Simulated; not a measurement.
# OsNa3F6, a composed functional: a self-consistent calculation at fixed positions

Program: an electronic-structure code (development build), plane waves with its own PAW datasets. The cell is a known structure type with other elements put in, at an estimated volume. It was generated, and needn't be a real material.

## Input

Lengths are in Å, energies in eV and positions fractional. Keys for the starting density, mixing and convergence are left out.

```yaml
crystal:
  lattice:
    - [0.0, 5.668511, 0.0]
    - [2.837277, -2.834255, 4.010104]
    - [2.837277, 2.834255, -4.010104]
  atoms:
    - { symbol: Os, position: [0.0, 0.0, 0.0] }
    - { symbol: Na, position: [0.5, 0.5, 0.5] }
    - { symbol: Na, position: [0.7501, 0.2501, 0.7499] }
    - { symbol: Na, position: [0.2499, 0.7499, 0.2501] }
    - { symbol: F, position: [0.2186, 0.2186, 0.7814] }
    - { symbol: F, position: [0.7814, 0.7814, 0.2186] }
    - { symbol: F, position: [0.216, 0.2335, 0.2335] }
    - { symbol: F, position: [0.784, 0.7665, 0.7665] }
    - { symbol: F, position: [0.784, 0.2335, 0.2335] }
    - { symbol: F, position: [0.216, 0.7665, 0.7665] }
kpoints:
  mp_grid: { grid: [4, 4, 4], shift: [0.0, 0.0, 0.0] }
magnetization:
  spin_polarized: false
scf:
  occupations: { method: fermi_dirac }
  lower_state_search: "off"
hamiltonian:
  pseudopotentials: { kind: paw }
  xc: { exchange: r2scan, correlation: pbe }
basis:
  ecutwfc: 500
```

## Result

- Free energy: -20721.2790 eV per cell, -2072.1279 eV per atom (its zero depends on the PAW datasets)
- Energy extrapolated to zero smearing: -20721.1643 eV per cell
- Valence electrons: 85
- k-points at the start of the run: 18
- Spin: not polarised

Electrons near each atom are the smooth valence density's integral over a sphere (radii in Å: Os 1.40, Na 1.40, F 0.96). The spheres may overlap, only waves up to 11 Å⁻¹ are summed, and the values aren't ionic charges.

| Atom | Electrons |
|---|---|
| Os 1 | 17.75 |
| Na 2 | 8.54 |
| Na 3 | 8.09 |
| Na 4 | 8.09 |
| F 5 | 6.95 |
| F 6 | 6.95 |
| F 7 | 6.91 |
| F 8 | 6.91 |
| F 9 | 6.91 |
| F 10 | 6.91 |

Long-wave Fourier components of the smooth valence density, as its integral over the cell times exp(-iG·r), in electrons:

| h k l | d, Å | Re | Im |
|---|---|---|---|
| 0 0 1 | 4.632 | 9.71 | 0.00 |
| 0 1 0 | 4.632 | 9.71 | 0.00 |
| 1 0 0 | 4.629 | 12.6 | 0.00 |
| 1 -1 1 | 4.629 | 12.6 | 0.00 |
| 1 0 1 | 4.010 | 17.1 | 0.00 |
| 1 -1 0 | 4.010 | 17.1 | 0.00 |
| 0 1 -1 | 4.010 | 17.6 | 0.00 |
| 0 1 1 | 2.837 | 17.9 | 0.00 |
| 1 1 0 | 2.836 | 18.7 | 0.00 |
| 1 -1 2 | 2.836 | 18.7 | 0.00 |
| 1 0 -1 | 2.836 | 18.7 | 0.00 |
| 1 -2 1 | 2.836 | 18.7 | 0.00 |
| 2 -1 1 | 2.834 | 19.2 | 0.00 |
| 1 0 2 | 2.419 | -0.92 | 0.00 |

This state isn't known to be the ground state.
